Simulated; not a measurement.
# V4O6, r2SCAN +U: a self-consistent calculation at fixed positions

Program: an electronic-structure code (development build), plane waves with its own PAW datasets. The cell is a slab in vacuum. It was generated, and needn't be a real material.

## Input

Lengths are in Å, energies in eV and positions fractional. Keys for the starting density, mixing and convergence are left out.

```yaml
crystal:
  lattice:
    - [5.023521, 0.0, 0.0]
    - [2.683335, 4.505961, 0.0]
    - [0.0, 0.0, 18.653788]
  atoms:
    - { symbol: V, position: [0.983795, 0.054762, 0.227231] }
    - { symbol: V, position: [0.008806, 0.063804, 0.076232] }
    - { symbol: V, position: [0.320349, 0.395734, 0.203012] }
    - { symbol: V, position: [0.676833, 0.722836, 0.097113] }
    - { symbol: O, position: [0.993914, 0.359625, 0.152311] }
    - { symbol: O, position: [0.693584, 0.060084, 0.148564] }
    - { symbol: O, position: [0.30427, 0.759567, 0.155316] }
    - { symbol: O, position: [0.692372, 0.426729, 0.024661] }
    - { symbol: O, position: [0.010004, 0.714006, 0.025741] }
    - { symbol: O, position: [0.39429, 0.044604, 0.025268] }
kpoints:
  mp_grid: { grid: [4, 4, 1], shift: [0.5, 0.5, 0.0] }
magnetization:
  spin_polarized: false
scf:
  occupations: { method: fermi_dirac }
  lower_state_search: "off"
hamiltonian:
  pseudopotentials: { kind: paw }
  xc: r2scan
  hubbard: { projectors: atomic, sites: [{ species: V, l: d, u_eff: 2.94 }] }
basis:
  ecutwfc: 500
```

## Result

- Free energy: -15063.1585 eV per cell, -1506.3158 eV per atom (its zero depends on the PAW datasets)
- Energy extrapolated to zero smearing: -15063.0486 eV per cell
- Valence electrons: 88
- k-points at the start of the run: 8
- Spin: not polarised

Electrons near each atom are the smooth valence density's integral over a sphere (radii in Å: V 1.40, O 0.95). The spheres may overlap, only waves up to 11 Å⁻¹ are summed, and the values aren't ionic charges.

| Atom | Electrons |
|---|---|
| V 1 | 12.00 |
| V 2 | 12.32 |
| V 3 | 12.03 |
| V 4 | 12.36 |
| O 5 | 5.76 |
| O 6 | 5.73 |
| O 7 | 5.72 |
| O 8 | 5.48 |
| O 9 | 5.43 |
| O 10 | 5.44 |

Eigenvalues of the Hubbard occupation matrices (for one spin):

- V 1 3d: 0.13 0.16 0.18 0.71 0.85
- V 2 3d: 0.31 0.36 0.44 0.49 0.50
- V 3 3d: 0.09 0.15 0.20 0.76 0.79
- V 4 3d: 0.26 0.28 0.47 0.50 0.58

Long-wave Fourier components of the smooth valence density, as its integral over the cell times exp(-iG·r), in electrons:

| h k l | d, Å | Re | Im |
|---|---|---|---|
| 0 0 1 | 18.654 | 55.5 | -55.4 |
| 0 0 2 | 9.327 | 0.32 | -53.5 |
| 0 0 3 | 6.218 | -16.1 | -16.8 |
| 0 0 4 | 4.663 | 1.84 | -0.34 |
| 0 1 0 | 4.506 | 10.1 | -3.11 |
| 1 1 0 | 4.458 | 8.49 | -4.09 |
| 0 1 1 | 4.380 | 0.37 | -3.26 |
| 0 1 -1 | 4.380 | 11.9 | 9.44 |
| 1 1 1 | 4.336 | 2.01 | -15.3 |
| 1 1 -1 | 4.336 | 0.44 | 1.41 |
| 1 0 0 | 4.316 | 12.0 | 1.73 |
| 1 0 1 | 4.205 | 2.87 | -3.14 |
| 1 0 -1 | 4.205 | 8.12 | 14.7 |
| 0 1 2 | 4.057 | 2.18 | 4.83 |

This state isn't known to be the ground state.
